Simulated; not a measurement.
# Ag10S8P2Cl4, a composed functional: a self-consistent calculation at fixed positions

Program: an electronic-structure code (development build), plane waves with its own PAW datasets. The cell is strained, with displaced atoms. It was generated, and needn't be a real material.

## Input

Lengths are in Å, energies in eV and positions fractional. Keys for the starting density, mixing and convergence are left out.

```yaml
crystal:
  lattice:
    - [-7.676938, 0.117305, 0.025736]
    - [0.055369, -5.472655, 9.545014]
    - [-0.098953, 5.620537, 3.26907]
  atoms:
    - { symbol: Ag, position: [0.49628, 0.211234, 0.183866] }
    - { symbol: Ag, position: [0.487479, 0.690968, 0.71162] }
    - { symbol: Ag, position: [0.7562, 0.353715, 0.711018] }
    - { symbol: Ag, position: [0.778806, 0.834741, 0.240076] }
    - { symbol: Ag, position: [0.219078, 0.033565, 0.663102] }
    - { symbol: Ag, position: [0.210997, 0.527325, 0.177994] }
    - { symbol: Ag, position: [0.214437, 0.35523, 0.738059] }
    - { symbol: Ag, position: [0.253084, 0.843213, 0.205785] }
    - { symbol: Ag, position: [0.770366, 0.033358, 0.627212] }
    - { symbol: Ag, position: [0.790506, 0.521649, 0.152226] }
    - { symbol: S, position: [0.010383, 0.178649, 0.904429] }
    - { symbol: S, position: [0.033792, 0.705505, 0.434829] }
    - { symbol: S, position: [0.967677, 0.08614, 0.368336] }
    - { symbol: S, position: [0.009247, 0.554189, 0.846423] }
    - { symbol: P, position: [0.989903, 0.246795, 0.220998] }
    - { symbol: P, position: [0.009032, 0.714838, 0.704901] }
    - { symbol: S, position: [0.232352, 0.328883, 0.348843] }
    - { symbol: S, position: [0.192657, 0.846046, 0.819577] }
    - { symbol: S, position: [0.789431, 0.313976, 0.345464] }
    - { symbol: S, position: [0.777272, 0.827448, 0.846702] }
    - { symbol: Cl, position: [0.496077, 0.469148, 0.832269] }
    - { symbol: Cl, position: [0.525922, 0.978184, 0.299268] }
    - { symbol: Cl, position: [0.473003, 0.141476, 0.803231] }
    - { symbol: Cl, position: [0.48876, 0.651636, 0.280772] }
kpoints:
  mp_grid: { grid: [3, 2, 3], shift: [0.0, 0.0, 0.0] }
magnetization:
  spin_polarized: false
scf:
  occupations: { method: fermi_dirac, width: 0.016 }
  lower_state_search: "off"
hamiltonian:
  pseudopotentials: { kind: paw }
  xc: { exchange: rpbe, correlation: lyp }
total_charge: -1
basis:
  ecutwfc: 420
```

## Result

- Free energy: -89060.8272 eV per cell, -3710.8678 eV per atom (its zero depends on the PAW datasets)
- Energy extrapolated to zero smearing: -89060.8244 eV per cell
- Valence electrons: 277
- k-points at the start of the run: 10
- Spin: not polarised

Electrons near each atom are the smooth valence density's integral over a sphere (radii in Å: Ag 1.40, S 1.32, P 1.39, Cl 1.28). The spheres may overlap, only waves up to 11 Å⁻¹ are summed, and the values aren't ionic charges.

| Atom | Electrons |
|---|---|
| Ag 1 | 17.92 |
| Ag 2 | 17.87 |
| Ag 3 | 17.97 |
| Ag 4 | 17.93 |
| Ag 5 | 18.09 |
| Ag 6 | 17.99 |
| Ag 7 | 17.97 |
| Ag 8 | 17.92 |
| Ag 9 | 18.04 |
| Ag 10 | 17.92 |
| S 11 | 5.32 |
| S 12 | 5.85 |
| S 13 | 5.65 |
| S 14 | 5.56 |
| P 15 | 5.59 |
| P 16 | 5.82 |
| S 17 | 5.41 |
| S 18 | 5.51 |
| S 19 | 5.76 |
| S 20 | 5.28 |
| Cl 21 | 6.27 |
| Cl 22 | 6.25 |
| Cl 23 | 6.26 |
| Cl 24 | 6.22 |

Long-wave Fourier components of the smooth valence density, as its integral over the cell times exp(-iG·r), in electrons:

| h k l | d, Å | Re | Im |
|---|---|---|---|
| 0 1 0 | 11.002 | -4.57 | -2.20 |
| 1 0 0 | 7.674 | -4.62 | -2.71 |
| 0 0 1 | 6.500 | -0.46 | -0.44 |
| 1 -1 0 | 6.324 | -4.60 | 2.23 |
| 1 1 0 | 6.265 | 0.10 | 1.21 |
| 0 1 1 | 5.612 | -2.82 | 9.67 |
| 0 1 -1 | 5.580 | -51.6 | -0.72 |
| 0 2 0 | 5.501 | 1.83 | 12.6 |
| 1 0 1 | 5.035 | -0.02 | -5.92 |
| 1 0 -1 | 4.888 | -9.21 | -6.99 |
| 1 -1 1 | 4.581 | -18.8 | -0.29 |
| 1 1 1 | 4.576 | 12.3 | 18.0 |
| 1 -2 0 | 4.492 | 21.5 | -15.6 |
| 1 -1 -1 | 4.485 | 8.43 | -32.3 |

This state isn't known to be the ground state.
